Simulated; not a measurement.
# DyAu3, a composed functional: a self-consistent calculation at fixed positions

Program: an electronic-structure code (development build), plane waves with its own PAW datasets. The cell is a known structure type with other elements put in, at an estimated volume. It was generated, and needn't be a real material.

## Input

Lengths are in Å, energies in eV and positions fractional. Keys for the starting density, mixing and convergence are left out.

```yaml
crystal:
  lattice:
    - [0.0, 3.821535, 3.821535]
    - [3.821535, 0.0, 3.821535]
    - [3.821535, 3.821535, 0.0]
  atoms:
    - { symbol: Dy, position: [0.0, 0.0, 0.0] }
    - { symbol: Au, position: [0.25, 0.25, 0.25] }
    - { symbol: Au, position: [0.75, 0.75, 0.75] }
    - { symbol: Au, position: [0.5, 0.5, 0.5] }
kpoints:
  mp_grid: { grid: [4, 4, 4], shift: [0.0, 0.0, 0.0] }
magnetization:
  spin_polarized: false
scf:
  occupations: { method: fermi_dirac }
  lower_state_search: "off"
hamiltonian:
  pseudopotentials: { kind: paw }
  xc: { exchange: rpbe, correlation: lyp }
basis:
  ecutwfc: 420
```

## Result

- Free energy: -50054.0399 eV per cell, -12513.5100 eV per atom (its zero depends on the PAW datasets)
- Energy extrapolated to zero smearing: -50053.6856 eV per cell
- Valence electrons: 77
- k-points at the start of the run: 8
- Spin: not polarised

Electrons near each atom are the smooth valence density's integral over a sphere (radii in Å: Dy 1.40, Au 1.40). The spheres may overlap, only waves up to 11 Å⁻¹ are summed, and the values aren't ionic charges.

| Atom | Electrons |
|---|---|
| Dy 1 | 17.69 |
| Au 2 | 17.70 |
| Au 3 | 17.70 |
| Au 4 | 17.60 |

Long-wave Fourier components of the smooth valence density, as the integral over the cell of the density times exp(-iG·r), in electrons:

| h k l | d, Å | Re | Im |
|---|---|---|---|
| 0 0 1 | 4.413 | 0.47 | 0.00 |
| 0 1 0 | 4.413 | 0.47 | 0.00 |
| 1 0 0 | 4.413 | 0.47 | 0.00 |
| 1 1 1 | 4.413 | 0.47 | 0.00 |
| 0 1 1 | 3.821 | 0.53 | 0.00 |
| 1 0 1 | 3.821 | 0.53 | 0.00 |
| 1 1 0 | 3.821 | 0.53 | 0.00 |
| 0 1 -1 | 2.702 | 43.6 | 0.00 |
| 1 0 -1 | 2.702 | 43.6 | 0.00 |
| 1 1 2 | 2.702 | 43.6 | 0.00 |
| 1 2 1 | 2.702 | 43.6 | 0.00 |
| 1 -1 0 | 2.702 | 43.6 | 0.00 |
| 2 1 1 | 2.702 | 43.6 | 0.00 |
| 1 1 -1 | 2.304 | 1.45 | 0.00 |

A later search on this cell and these settings reached a state 8.4 meV per atom lower, so the state above isn't the ground state. Spin polarisation was switched off, and a magnetic state may lie much lower.
